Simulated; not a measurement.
# La2Fe2O6, r2SCAN: a self-consistent calculation at fixed positions

Program: an electronic-structure code (development build), plane waves with its own PAW datasets. The cell is a known structure type with other elements put in, at an estimated volume. It was generated, and needn't be a real material.

## Input

Lengths are in Å, energies in eV and positions fractional. Keys for the starting density, mixing and convergence are left out.

```yaml
crystal:
  lattice:
    - [2.901445, 5.02545, 0.0]
    - [-2.901445, 5.02545, 0.0]
    - [-2.901445, 1.675146, 5.319446]
  atoms:
    - { symbol: La, position: [0.35412, 0.29176, 0.06236] }
    - { symbol: La, position: [0.64588, 0.70824, 0.93764] }
    - { symbol: Fe, position: [0.14523, 0.70954, 0.43569] }
    - { symbol: Fe, position: [0.85477, 0.29046, 0.56431] }
    - { symbol: O, position: [0.55162, 0.17986, 0.75906] }
    - { symbol: O, position: [0.26852, 0.79256, 0.75906] }
    - { symbol: O, position: [0.93892, 0.50946, 0.75906] }
    - { symbol: O, position: [0.44838, 0.82014, 0.24094] }
    - { symbol: O, position: [0.73148, 0.20744, 0.24094] }
    - { symbol: O, position: [0.06108, 0.49054, 0.24094] }
kpoints:
  mp_grid: { grid: [4, 4, 4], shift: [0.0, 0.0, 0.5] }
magnetization:
  spin_polarized: false
scf:
  occupations: { method: fermi_dirac, width: 0.058 }
  lower_state_search: "off"
hamiltonian:
  pseudopotentials: { kind: paw }
  xc: r2scan
basis:
  ecutwfc: 500
```

## Result

- Free energy: -24909.9818 eV per cell, -2490.9982 eV per atom (its zero depends on the PAW datasets)
- Energy extrapolated to zero smearing: -24909.9125 eV per cell
- Valence electrons: 90
- k-points at the start of the run: 12
- Spin: not polarised

Electrons near each atom are the smooth valence density's integral over a sphere (radii in Å: La 1.40, Fe 1.40, O 0.95). The spheres may overlap, only waves up to 11 Å⁻¹ are summed, and the values aren't ionic charges.

| Atom | Electrons |
|---|---|
| La 1 | 8.59 |
| La 2 | 8.59 |
| Fe 3 | 14.71 |
| Fe 4 | 14.71 |
| O 5 | 5.62 |
| O 6 | 5.62 |
| O 7 | 5.62 |
| O 8 | 5.62 |
| O 9 | 5.62 |
| O 10 | 5.62 |

Long-wave Fourier components of the smooth valence density, as the integral over the cell of the density times exp(-iG·r), in electrons:

| h k l | d, Å | Re | Im |
|---|---|---|---|
| 0 0 1 | 5.319 | -9.67 | 0.00 |
| 0 1 1 | 4.793 | 6.51 | 0.00 |
| 1 0 0 | 4.793 | 6.51 | 0.00 |
| 1 1 0 | 4.793 | 6.51 | 0.00 |
| 1 1 1 | 4.252 | -13.1 | 0.00 |
| 0 1 0 | 4.252 | -13.1 | 0.00 |
| 1 0 -1 | 4.252 | -13.1 | 0.00 |
| 1 0 1 | 3.125 | -24.9 | 0.00 |
| 0 1 2 | 3.125 | -24.9 | 0.00 |
| 1 1 -1 | 3.125 | -24.9 | 0.00 |
| 1 2 1 | 2.901 | 17.1 | 0.00 |
| 2 1 0 | 2.901 | 17.1 | 0.00 |
| 1 -1 -1 | 2.901 | 17.1 | 0.00 |
| 1 1 2 | 2.694 | -1.45 | 0.00 |

This state isn't known to be the ground state. Spin polarisation was switched off, and a magnetic state may lie much lower.
